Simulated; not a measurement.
# CuRbNa2O2, ωPBEh: a self-consistent calculation at fixed positions

Program: an electronic-structure code (development build), plane waves with its own PAW datasets. The cell is a known structure type with other elements put in, then strained and with its atoms displaced. It was generated, and needn't be a real material.

## Input

Lengths are in Å, energies in eV and positions fractional. Keys for the starting density, mixing and convergence are left out.

```yaml
crystal:
  lattice:
    - [-0.010082, 4.470039, 0.013362]
    - [4.538271, -0.010082, 0.00779]
    - [2.25429, 2.213162, -5.606322]
  atoms:
    - { symbol: Cu, position: [0.991718, 0.989103, 0.007316], spin: 1.0 }
    - { symbol: Rb, position: [0.573576, 0.584462, 0.835346], spin: 0.0 }
    - { symbol: Na, position: [0.278295, 0.757197, 0.464017], spin: 0.0 }
    - { symbol: Na, position: [0.778784, 0.272347, 0.468718], spin: 0.0 }
    - { symbol: O, position: [0.836616, 0.831399, 0.323093], spin: 0.0 }
    - { symbol: O, position: [0.159035, 0.175477, 0.682305], spin: 0.0 }
kpoints:
  mp_grid: { grid: [3, 3, 2], shift: [0, 0, 0] }
magnetization:
  spin_polarized: true
scf:
  occupations: { method: fermi_dirac }
hamiltonian:
  pseudopotentials: { kind: paw }
  xc: wpbeh
basis:
  ecutwfc: 420
```

## Result

The hybrid ran on the mesh above. Its free energy and density were then corrected to a 4×4×3 mesh, by adding the change that a PBE run showed between the two meshes.

- Free energy: -14004.1401 eV per cell, -2334.0233 eV per atom (its zero depends on the PAW datasets)
- Valence electrons: 58
- k-points at the start of the run: 10
- Spin: collinear, with every site's spin moment under 0.01 μB

Electrons near each atom are the smooth valence density's integral over a sphere (radii in Å: Cu 1.40, Rb 1.40, Na 1.40, O 0.95). The spheres may overlap, only waves up to 11 Å⁻¹ are summed, and the values aren't ionic charges.

| Atom | Electrons |
|---|---|
| Cu 1 | 19.26 |
| Rb 2 | 7.46 |
| Na 3 | 8.34 |
| Na 4 | 8.32 |
| O 5 | 5.67 |
| O 6 | 5.61 |

Long-wave Fourier components of the smooth valence density, as the integral over the cell of the density times exp(-iG·r), in electrons:

| h k l | d, Å | Re | Im |
|---|---|---|---|
| 0 0 1 | 5.617 | 0.30 | 1.87 |
| 0 1 0 | 4.213 | 15.8 | 4.03 |
| 0 1 1 | 4.203 | 18.8 | -2.58 |
| 1 0 0 | 4.162 | 17.0 | 3.51 |
| 1 0 1 | 4.145 | 17.2 | -3.05 |
| 1 -1 0 | 3.192 | 15.3 | 1.57 |
| 1 1 1 | 3.178 | 15.2 | 1.89 |
| 0 1 -1 | 2.893 | 5.64 | 5.55 |
| 0 1 2 | 2.883 | 4.42 | -4.13 |
| 1 0 -1 | 2.879 | 5.19 | 5.01 |
| 1 0 2 | 2.862 | 5.94 | -4.22 |
| 0 0 2 | 2.808 | 18.7 | 7.62 |
| 1 -1 -1 | 2.777 | 25.3 | -6.64 |
| 1 1 0 | 2.774 | 24.0 | -4.90 |

This state isn't known to be the ground state.
